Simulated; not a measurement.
# GdPd2Al3, PBE: a self-consistent calculation at fixed positions

Program: an electronic-structure code (development build), plane waves with its own PAW datasets. The cell is strained, with displaced atoms. It was generated, and needn't be a real material.

## Input

Lengths are in Å, energies in eV and positions fractional. Keys for the starting density, mixing and convergence are left out.

```yaml
crystal:
  lattice:
    - [5.29356, -0.040528, 0.03961]
    - [-2.681878, 4.4555, -0.054215]
    - [0.030808, -0.030903, 4.204612]
  atoms:
    - { symbol: Gd, position: [0.985564, 0.003785, 0.013889] }
    - { symbol: Pd, position: [0.323794, 0.653879, 0.945236] }
    - { symbol: Pd, position: [0.654675, 0.318595, 0.993906] }
    - { symbol: Al, position: [0.490561, 0.011368, 0.509403] }
    - { symbol: Al, position: [0.46483, 0.462502, 0.537953] }
    - { symbol: Al, position: [0.964315, 0.441449, 0.479731] }
kpoints:
  mp_grid: { grid: [4, 4, 4], shift: [0.5, 0.0, 0.0] }
magnetization:
  spin_polarized: false
scf:
  occupations: { method: fermi_dirac }
  lower_state_search: "off"
hamiltonian:
  pseudopotentials: { kind: paw }
  xc: pbe
basis:
  ecutwfc: 420
```

## Result

- Free energy: -24886.9097 eV per cell, -4147.8183 eV per atom (its zero depends on the PAW datasets)
- Energy extrapolated to zero smearing: -24886.4661 eV per cell
- Valence electrons: 63
- k-points at the start of the run: 32
- Spin: not polarised

Electrons near each atom are the smooth valence density's integral over a sphere (radii in Å: Gd 1.40, Pd 1.40, Al 1.40). The spheres may overlap, only waves up to 11 Å⁻¹ are summed, and the values aren't ionic charges.

| Atom | Electrons |
|---|---|
| Gd 1 | 15.92 |
| Pd 2 | 17.62 |
| Pd 3 | 17.66 |
| Al 4 | 2.63 |
| Al 5 | 2.63 |
| Al 6 | 2.54 |

Long-wave Fourier components of the smooth valence density, as its integral over the cell times exp(-iG·r), in electrons:

| h k l | d, Å | Re | Im |
|---|---|---|---|
| 1 -1 0 | 4.576 | -2.48 | 1.88 |
| 1 0 0 | 4.514 | -2.66 | 0.15 |
| 0 1 0 | 4.434 | -2.07 | -2.63 |
| 0 0 1 | 4.204 | 37.0 | 4.49 |
| 1 -1 1 | 3.128 | -3.28 | -2.10 |
| 1 0 1 | 3.084 | 2.93 | -2.48 |
| 0 1 -1 | 3.074 | 2.81 | 2.08 |
| 1 0 -1 | 3.069 | -3.86 | 4.06 |
| 1 -1 -1 | 3.065 | 2.75 | 3.77 |
| 0 1 1 | 3.028 | -3.07 | -4.82 |
| 2 -1 0 | 2.646 | 29.7 | 2.85 |
| 1 -2 0 | 2.598 | 29.2 | -1.03 |
| 1 1 0 | 2.564 | 28.8 | 3.71 |
| 2 -2 0 | 2.288 | -1.21 | 2.13 |

This state isn't known to be the ground state.
